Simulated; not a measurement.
# O3CoTb, a composed functional: a self-consistent calculation at fixed positions

Program: an electronic-structure code (development build), plane waves with its own PAW datasets. The cell is a known structure type with other elements put in, at an estimated volume. It was generated, and needn't be a real material.

## Input

Lengths are in Å, energies in eV and positions fractional. Keys for the starting density, mixing and convergence are left out.

```yaml
crystal:
  lattice:
    - [3.760884, 0.0, 0.0]
    - [0.0, 3.760884, 0.0]
    - [0.0, 0.0, 3.760884]
  atoms:
    - { symbol: O, position: [0.5, 0.5, 0.0] }
    - { symbol: O, position: [0.0, 0.5, 0.5] }
    - { symbol: O, position: [0.5, 0.0, 0.5] }
    - { symbol: Co, position: [0.5, 0.5, 0.5] }
    - { symbol: Tb, position: [0.0, 0.0, 0.0] }
kpoints:
  mp_grid: { grid: [3, 3, 3], shift: [0, 0, 0] }
magnetization:
  spin_polarized: false
scf:
  occupations: { method: fermi_dirac }
hamiltonian:
  pseudopotentials: { kind: paw }
  xc: { preset: r2scan0, exx: 0.259 }
basis:
  ecutwfc: 500
```

## Result

The hybrid ran on the mesh above. Its free energy and density were then corrected to a 5×5×5 mesh, by adding the change that an r2SCAN run showed between the two meshes.

- Free energy: -16785.3652 eV per cell, -3357.0730 eV per atom (its zero depends on the PAW datasets)
- Valence electrons: 54
- Spin: not polarised

Electrons near each atom are the smooth valence density's integral over a sphere (radii in Å: O 0.95, Co 1.39, Tb 1.40). The spheres may overlap, only waves up to 11 Å⁻¹ are summed, and the values aren't ionic charges.

| Atom | Electrons |
|---|---|
| O 1 | 5.79 |
| O 2 | 5.79 |
| O 3 | 5.79 |
| Co 4 | 18.15 |
| Tb 5 | 16.44 |

Long-wave Fourier components of the smooth valence density, as the integral over the cell of the density times exp(-iG·r), in electrons:

| h k l | d, Å | Re | Im |
|---|---|---|---|
| 0 0 1 | 3.761 | -5.45 | 0.00 |
| 0 1 0 | 3.761 | -5.45 | 0.00 |
| 1 0 0 | 3.761 | -5.45 | 0.00 |
| 0 1 1 | 2.659 | 17.8 | 0.00 |
| 0 1 -1 | 2.659 | 17.8 | 0.00 |
| 1 0 1 | 2.659 | 17.8 | 0.00 |
| 1 0 -1 | 2.659 | 17.8 | 0.00 |
| 1 1 0 | 2.659 | 17.8 | 0.00 |
| 1 -1 0 | 2.659 | 17.8 | 0.00 |
| 1 1 1 | 2.171 | 8.47 | 0.00 |
| 1 1 -1 | 2.171 | 8.47 | 0.00 |
| 1 -1 1 | 2.171 | 8.47 | 0.00 |
| 1 -1 -1 | 2.171 | 8.47 | 0.00 |
| 0 0 2 | 1.880 | 24.3 | 0.00 |

This state isn't known to be the ground state. Spin polarisation was switched off, and a magnetic state may lie much lower.
